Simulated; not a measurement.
# As8Na8, a composed functional: a self-consistent calculation at fixed positions

Program: an electronic-structure code (development build), plane waves with its own PAW datasets. The cell is a known structure type with other elements put in, at an estimated volume. It was generated, and needn't be a real material.

## Input

Lengths are in Å, energies in eV and positions fractional. Keys for the starting density, mixing and convergence are left out.

```yaml
crystal:
  lattice:
    - [6.244962, 0.0, 0.0]
    - [0.0, 5.836423, 0.0]
    - [0.0, 0.0, 10.489634]
  atoms:
    - { symbol: As, position: [0.4287, 0.402, 0.1341] }
    - { symbol: As, position: [0.0713, 0.598, 0.6341] }
    - { symbol: As, position: [0.9287, 0.098, 0.8659] }
    - { symbol: As, position: [0.5713, 0.902, 0.3659] }
    - { symbol: As, position: [0.3086, 0.1404, 0.2838] }
    - { symbol: As, position: [0.1914, 0.8596, 0.7838] }
    - { symbol: As, position: [0.8086, 0.3596, 0.7162] }
    - { symbol: As, position: [0.6914, 0.6404, 0.2162] }
    - { symbol: Na, position: [0.4174, 0.9089, 0.0318] }
    - { symbol: Na, position: [0.0826, 0.0911, 0.5318] }
    - { symbol: Na, position: [0.9174, 0.5911, 0.9682] }
    - { symbol: Na, position: [0.5826, 0.4089, 0.4682] }
    - { symbol: Na, position: [0.1338, 0.6367, 0.3313] }
    - { symbol: Na, position: [0.3662, 0.3633, 0.8313] }
    - { symbol: Na, position: [0.6338, 0.8633, 0.6687] }
    - { symbol: Na, position: [0.8662, 0.1367, 0.1687] }
kpoints:
  mp_grid: { grid: [3, 3, 2], shift: [0.0, 0.5, 0.5] }
magnetization:
  spin_polarized: false
scf:
  occupations: { method: fermi_dirac, width: 0.0198 }
  lower_state_search: "off"
hamiltonian:
  pseudopotentials: { kind: paw }
  xc: { exchange: rpw86, correlation: pbe }
basis:
  ecutwfc: 420
```

## Result

- Free energy: -51076.3855 eV per cell, -3192.2741 eV per atom (its zero depends on the PAW datasets)
- Energy extrapolated to zero smearing: -51076.3855 eV per cell
- Valence electrons: 192
- k-points at the start of the run: 4
- Spin: not polarised

Electrons near each atom are the smooth valence density's integral over a sphere (radii in Å: As 1.40, Na 1.40). The spheres may overlap, only waves up to 11 Å⁻¹ are summed, and the values aren't ionic charges.

| Atom | Electrons |
|---|---|
| As 1 | 14.26 |
| As 2 | 14.26 |
| As 3 | 14.26 |
| As 4 | 14.26 |
| As 5 | 14.31 |
| As 6 | 14.31 |
| As 7 | 14.31 |
| As 8 | 14.31 |
| Na 9 | 8.27 |
| Na 10 | 8.27 |
| Na 11 | 8.27 |
| Na 12 | 8.27 |
| Na 13 | 8.26 |
| Na 14 | 8.26 |
| Na 15 | 8.26 |
| Na 16 | 8.26 |

Long-wave Fourier components of the smooth valence density, as its integral over the cell times exp(-iG·r), in electrons:

| h k l | d, Å | Re | Im |
|---|---|---|---|
| 1 0 1 | 5.366 | 0.00 | 40.5 |
| 1 0 -1 | 5.366 | 0.00 | -40.5 |
| 0 0 2 | 5.245 | -40.6 | 0.00 |
| 0 1 1 | 5.100 | 0.00 | -6.40 |
| 0 1 -1 | 5.100 | 0.00 | -6.40 |
| 1 1 0 | 4.264 | 0.00 | -9.43 |
| 1 -1 0 | 4.264 | 0.00 | -9.43 |
| 1 0 2 | 4.016 | 10.9 | 0.00 |
| 1 0 -2 | 4.016 | -10.9 | 0.00 |
| 1 1 1 | 3.950 | 10.6 | 25.9 |
| 1 1 -1 | 3.950 | 10.6 | -25.9 |
| 1 -1 1 | 3.950 | 10.6 | -25.9 |
| 1 -1 -1 | 3.950 | 10.6 | 25.9 |
| 0 1 2 | 3.901 | 0.00 | 24.3 |

This state isn't known to be the ground state.
